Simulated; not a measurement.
# Cd2Se4O10, PBE: a self-consistent calculation at fixed positions

Program: an electronic-structure code (development build), plane waves with its own PAW datasets. The cell is strained, with displaced atoms. It was generated, and needn't be a real material.

## Input

Lengths are in Å, energies in eV and positions fractional. Keys for the starting density, mixing and convergence are left out.

```yaml
crystal:
  lattice:
    - [4.037741, 5.431815, 0.047819]
    - [4.112271, -5.48465, 0.032495]
    - [2.947286, -0.026549, -5.02793]
  atoms:
    - { symbol: Cd, position: [0.570893, 0.389687, 0.759119] }
    - { symbol: Cd, position: [0.423243, 0.586063, 0.251232] }
    - { symbol: Se, position: [0.293452, 0.999122, 0.392951] }
    - { symbol: Se, position: [0.013837, 0.72352, 0.10159] }
    - { symbol: Se, position: [0.705877, 0.009811, 0.618028] }
    - { symbol: Se, position: [0.019747, 0.295984, 0.867562] }
    - { symbol: O, position: [0.474794, 0.929712, 0.28911] }
    - { symbol: O, position: [0.067594, 0.533618, 0.232059] }
    - { symbol: O, position: [0.516648, 0.080236, 0.76809] }
    - { symbol: O, position: [0.906104, 0.461105, 0.789807] }
    - { symbol: O, position: [0.424692, 0.309415, 0.172019] }
    - { symbol: O, position: [0.698101, 0.589846, 0.305558] }
    - { symbol: O, position: [0.585935, 0.725275, 0.80885] }
    - { symbol: O, position: [0.296321, 0.42573, 0.674494] }
    - { symbol: O, position: [0.108933, 0.935363, 0.212878] }
    - { symbol: O, position: [0.904818, 0.060255, 0.748848] }
kpoints:
  mp_grid: { grid: [3, 3, 4], shift: [0.0, 0.0, 0.5] }
magnetization:
  spin_polarized: false
scf:
  occupations: { method: fermi_dirac }
  lower_state_search: "off"
hamiltonian:
  pseudopotentials: { kind: paw }
  xc: pbe
basis:
  ecutwfc: 420
```

## Result

- Free energy: -44044.3672 eV per cell, -2752.7730 eV per atom (its zero depends on the PAW datasets)
- Energy extrapolated to zero smearing: -44044.3672 eV per cell
- Valence electrons: 164
- k-points at the start of the run: 18
- Spin: not polarised

Electrons near each atom are the smooth valence density's integral over a sphere (radii in Å: Cd 1.40, Se 1.40, O 0.95). The spheres may overlap, only waves up to 11 Å⁻¹ are summed, and the values aren't ionic charges.

| Atom | Electrons |
|---|---|
| Cd 1 | 18.96 |
| Cd 2 | 19.03 |
| Se 3 | 16.85 |
| Se 4 | 16.93 |
| Se 5 | 16.96 |
| Se 6 | 16.81 |
| O 7 | 6.05 |
| O 8 | 6.01 |
| O 9 | 5.90 |
| O 10 | 5.88 |
| O 11 | 5.68 |
| O 12 | 5.70 |
| O 13 | 5.74 |
| O 14 | 5.84 |
| O 15 | 5.74 |
| O 16 | 5.75 |

Long-wave Fourier components of the smooth valence density, as its integral over the cell times exp(-iG·r), in electrons:

| h k l | d, Å | Re | Im |
|---|---|---|---|
| 0 1 0 | 5.962 | -10.4 | -2.13 |
| 1 0 0 | 5.908 | -17.1 | -3.01 |
| 1 -1 0 | 5.458 | 2.91 | -1.48 |
| 0 0 1 | 5.057 | 2.97 | 2.68 |
| 0 1 1 | 5.043 | 20.0 | 3.00 |
| 1 0 1 | 4.996 | -14.4 | 0.62 |
| 1 1 1 | 3.969 | -4.98 | -0.29 |
| 1 -1 -1 | 3.715 | 20.0 | -2.32 |
| 1 -1 1 | 3.704 | -16.9 | -6.10 |
| 1 1 0 | 3.536 | 7.93 | 3.23 |
| 1 -2 0 | 3.249 | -24.1 | -1.64 |
| 0 1 -1 | 3.242 | -56.8 | -1.04 |
| 1 0 -1 | 3.237 | 53.7 | -1.52 |
| 0 2 1 | 3.231 | -60.1 | -1.53 |

This state isn't known to be the ground state.
